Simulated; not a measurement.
# Mn3Cl6, PBE: a self-consistent calculation at fixed positions

Program: an electronic-structure code (development build), plane waves with its own PAW datasets. The cell is a slab in vacuum. It was generated, and needn't be a real material.

## Input

Lengths are in Å, energies in eV and positions fractional. Keys for the starting density, mixing and convergence are left out.

```yaml
crystal:
  lattice:
    - [6.143642, 0.0, 0.0]
    - [0.021787, -3.748085, 0.0]
    - [0.0, 0.0, 17.983151]
  atoms:
    - { symbol: Mn, position: [0.113984, 0.344897, 0.123766] }
    - { symbol: Mn, position: [0.32789, 0.900609, 0.319923] }
    - { symbol: Mn, position: [0.525839, 0.484959, 0.473492] }
    - { symbol: Cl, position: [0.775639, 0.434314, 0.034547] }
    - { symbol: Cl, position: [0.954759, 0.895153, 0.228757] }
    - { symbol: Cl, position: [0.163344, 0.435244, 0.388932] }
    - { symbol: Cl, position: [0.249373, 0.884817, 0.04795] }
    - { symbol: Cl, position: [0.495215, 0.429783, 0.212416] }
    - { symbol: Cl, position: [0.687016, 0.92337, 0.396765] }
kpoints:
  mp_grid: { grid: [3, 5, 1], shift: [0.0, 0.0, 0.0] }
magnetization:
  spin_polarized: false
scf:
  occupations: { method: fermi_dirac }
  lower_state_search: "off"
hamiltonian:
  pseudopotentials: { kind: paw }
  xc: pbe
basis:
  ecutwfc: 420
```

## Result

- Free energy: -18169.8140 eV per cell, -2018.8682 eV per atom (its zero depends on the PAW datasets)
- Energy extrapolated to zero smearing: -18169.3387 eV per cell
- Valence electrons: 87
- k-points at the start of the run: 8
- Spin: not polarised

Electrons near each atom are the smooth valence density's integral over a sphere (radii in Å: Mn 1.40, Cl 1.28). The spheres may overlap, only waves up to 11 Å⁻¹ are summed, and the values aren't ionic charges.

| Atom | Electrons |
|---|---|
| Mn 1 | 13.80 |
| Mn 2 | 13.88 |
| Mn 3 | 13.89 |
| Cl 4 | 6.01 |
| Cl 5 | 6.08 |
| Cl 6 | 6.17 |
| Cl 7 | 6.10 |
| Cl 8 | 6.06 |
| Cl 9 | 6.15 |

Long-wave Fourier components of the smooth valence density, as its integral over the cell times exp(-iG·r), in electrons:

| h k l | d, Å | Re | Im |
|---|---|---|---|
| 0 0 1 | 17.983 | -5.12 | -51.8 |
| 0 0 2 | 8.992 | 6.65 | 3.06 |
| 1 0 0 | 6.144 | -7.92 | -16.5 |
| 0 0 3 | 5.994 | -0.65 | -21.6 |
| 1 0 1 | 5.814 | 7.19 | -3.18 |
| 1 0 -1 | 5.814 | 37.7 | -3.63 |
| 1 0 2 | 5.073 | -8.40 | -8.16 |
| 1 0 -2 | 5.073 | -6.35 | 25.7 |
| 0 0 4 | 4.496 | -1.43 | -2.23 |
| 1 0 3 | 4.290 | -2.19 | -9.09 |
| 1 0 -3 | 4.290 | 5.03 | -4.23 |
| 0 1 0 | 3.748 | -9.93 | -1.49 |
| 0 1 1 | 3.669 | 2.23 | -9.30 |
| 0 1 -1 | 3.669 | 0.81 | -6.43 |

This state isn't known to be the ground state.
